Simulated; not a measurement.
# Ho2Si2Ti2, PBE: a self-consistent calculation at fixed positions

Program: an electronic-structure code (development build), plane waves with its own PAW datasets. The cell is a known structure type with other elements put in, at an estimated volume. It was generated, and needn't be a real material.

## Input

Lengths are in Å, energies in eV and positions fractional. Keys for the starting density, mixing and convergence are left out.

```yaml
crystal:
  lattice:
    - [4.02016684, 0.0, 0.0]
    - [0.0, 4.02016684, 0.0]
    - [0.0, 0.0, 7.57697411]
  atoms:
    - { symbol: Ho, position: [0.25, 0.25, 0.6553], spin: 4.0 }
    - { symbol: Ho, position: [0.75, 0.75, 0.3447], spin: 4.0 }
    - { symbol: Si, position: [0.25, 0.25, 0.2493], spin: 0.0 }
    - { symbol: Si, position: [0.75, 0.75, 0.7507], spin: 0.0 }
    - { symbol: Ti, position: [0.75, 0.25, 0.0], spin: 1.0 }
    - { symbol: Ti, position: [0.25, 0.75, 0.0], spin: 1.0 }
kpoints:
  mp_grid: { grid: [5, 5, 3], shift: [0.0, 0.0, 0.0] }
magnetization:
  spin_polarized: true
scf:
  occupations: { method: fermi_dirac, width: 0.1035 }
hamiltonian:
  pseudopotentials: { kind: paw }
  xc: pbe
basis:
  ecutwfc: 420
```

## Result

- Free energy: -28913.1218 eV per cell, -4818.8536 eV per atom (its zero depends on the PAW datasets)
- Energy extrapolated to zero smearing: -28912.9458 eV per cell
- Valence electrons: 74
- k-points at the start of the run: 38 (the crystal's symmetry wasn't imposed)
- Spin: collinear
- Total spin moment of the cell: about 7.2 μB

Electrons near each atom are the smooth valence density's integral over a sphere (radii in Å: Ho 1.40, Si 1.40, Ti 1.40). The spheres may overlap, only waves up to 11 Å⁻¹ are summed, and the values aren't ionic charges. The spin moments are the program's own, from other spheres that don't overlap.

| Atom | Electrons | Spin moment, μB |
|---|---|---|
| Ho 1 | 18.90 | 3.71 |
| Ho 2 | 18.90 | 3.71 |
| Si 3 | 3.45 | -0.01 |
| Si 4 | 3.45 | -0.01 |
| Ti 5 | 10.89 | -0.18 |
| Ti 6 | 10.89 | -0.13 |

Long-wave Fourier components of the smooth valence density, as its integral over the cell times exp(-iG·r), in electrons:

| h k l | d, Å | Re | Im |
|---|---|---|---|
| 0 0 1 | 7.577 | 0.39 | 0.00 |
| 0 0 2 | 3.788 | 1.74 | 0.00 |
| 0 1 1 | 3.551 | 21.5 | 0.00 |
| 0 1 -1 | 3.551 | -21.5 | -0.01 |
| 1 0 1 | 3.551 | 21.5 | 0.01 |
| 1 0 -1 | 3.551 | -21.5 | 0.00 |
| 1 1 0 | 2.843 | -14.0 | 0.00 |
| 1 -1 0 | 2.843 | 14.0 | 0.00 |
| 0 1 2 | 2.757 | -23.4 | 0.00 |
| 0 1 -2 | 2.757 | 23.5 | 0.00 |
| 1 0 2 | 2.757 | -23.5 | 0.00 |
| 1 0 -2 | 2.757 | 23.4 | 0.00 |
| 1 1 1 | 2.662 | 26.9 | 0.00 |
| 1 1 -1 | 2.662 | 26.9 | 0.00 |

This state isn't known to be the ground state. An open f shell has many self-consistent states, and a run often ends in a higher one.
